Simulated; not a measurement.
# Pb2Cd4Li4Ge2P4, r2SCAN: a self-consistent calculation at fixed positions

Program: an electronic-structure code (development build), plane waves with its own PAW datasets. The cell is a stack of two films. It was generated, and needn't be a real material.

## Input

Lengths are in Å, energies in eV and positions fractional. Keys for the starting density, mixing and convergence are left out.

```yaml
crystal:
  lattice:
    - [5.207749, -0.136201, 0.015764]
    - [-0.161694, 6.405641, -0.058961]
    - [0.03297, -0.103875, 10.904406]
  atoms:
    - { symbol: Pb, position: [0.380054, 0.669198, 0.105969] }
    - { symbol: Pb, position: [0.885951, 0.172065, 0.307542] }
    - { symbol: Cd, position: [0.377449, 0.163829, 0.100671] }
    - { symbol: Cd, position: [0.861055, 0.676285, 0.312889] }
    - { symbol: Li, position: [0.869017, 0.42347, 0.108142] }
    - { symbol: Li, position: [0.37163, 0.920483, 0.317] }
    - { symbol: Li, position: [0.875167, 0.930629, 0.108765] }
    - { symbol: Li, position: [0.37735, 0.426123, 0.317602] }
    - { symbol: Ge, position: [0.61045, 0.443878, 0.908253] }
    - { symbol: Ge, position: [0.119766, 0.436333, 0.660603] }
    - { symbol: Cd, position: [0.116623, 0.940704, 0.907924] }
    - { symbol: Cd, position: [0.623238, 0.94212, 0.656682] }
    - { symbol: P, position: [0.365078, 0.213174, 0.781062] }
    - { symbol: P, position: [0.324017, 0.69466, 0.540331] }
    - { symbol: P, position: [0.876222, 0.65301, 0.781523] }
    - { symbol: P, position: [0.904221, 0.193606, 0.531913] }
kpoints:
  mp_grid: { grid: [4, 3, 2], shift: [0.0, 0.5, 0.5] }
magnetization:
  spin_polarized: false
scf:
  occupations: { method: fermi_dirac }
  lower_state_search: "off"
hamiltonian:
  pseudopotentials: { kind: paw }
  xc: r2scan
basis:
  ecutwfc: 500
```

## Result

- Free energy: -69377.1194 eV per cell, -4336.0700 eV per atom (its zero depends on the PAW datasets)
- Energy extrapolated to zero smearing: -69377.0407 eV per cell
- Valence electrons: 168
- k-points at the start of the run: 12
- Spin: not polarised

Electrons near each atom are the smooth valence density's integral over a sphere (radii in Å: Pb 1.40, Cd 1.40, Li 1.40, Ge 1.40, P 1.39). The spheres may overlap, only waves up to 11 Å⁻¹ are summed, and the values aren't ionic charges.

| Atom | Electrons |
|---|---|
| Pb 1 | 12.11 |
| Pb 2 | 12.21 |
| Cd 3 | 18.73 |
| Cd 4 | 18.66 |
| Li 5 | 2.72 |
| Li 6 | 2.56 |
| Li 7 | 2.77 |
| Li 8 | 2.56 |
| Ge 9 | 12.99 |
| Ge 10 | 13.16 |
| Cd 11 | 18.81 |
| Cd 12 | 18.80 |
| P 13 | 4.55 |
| P 14 | 4.34 |
| P 15 | 4.54 |
| P 16 | 4.51 |

Long-wave Fourier components of the smooth valence density, as its integral over the cell times exp(-iG·r), in electrons:

| h k l | d, Å | Re | Im |
|---|---|---|---|
| 0 0 1 | 10.903 | 18.2 | -1.87 |
| 0 1 0 | 6.398 | 9.83 | 3.73 |
| 0 1 -1 | 5.563 | 4.35 | -11.9 |
| 0 1 1 | 5.474 | 5.18 | -0.46 |
| 0 0 2 | 5.451 | -15.1 | -9.42 |
| 1 0 0 | 5.203 | 0.47 | -0.38 |
| 1 0 1 | 4.705 | -9.48 | -27.9 |
| 1 0 -1 | 4.686 | -20.8 | -17.7 |
| 0 1 -2 | 4.188 | 13.5 | 1.24 |
| 1 -1 0 | 4.142 | 6.40 | -10.8 |
| 0 1 2 | 4.112 | -5.05 | -11.2 |
| 1 1 0 | 3.939 | -11.6 | 1.92 |
| 1 -1 1 | 3.893 | 7.20 | -46.3 |
| 1 -1 -1 | 3.851 | 29.9 | -35.4 |

This state isn't known to be the ground state.
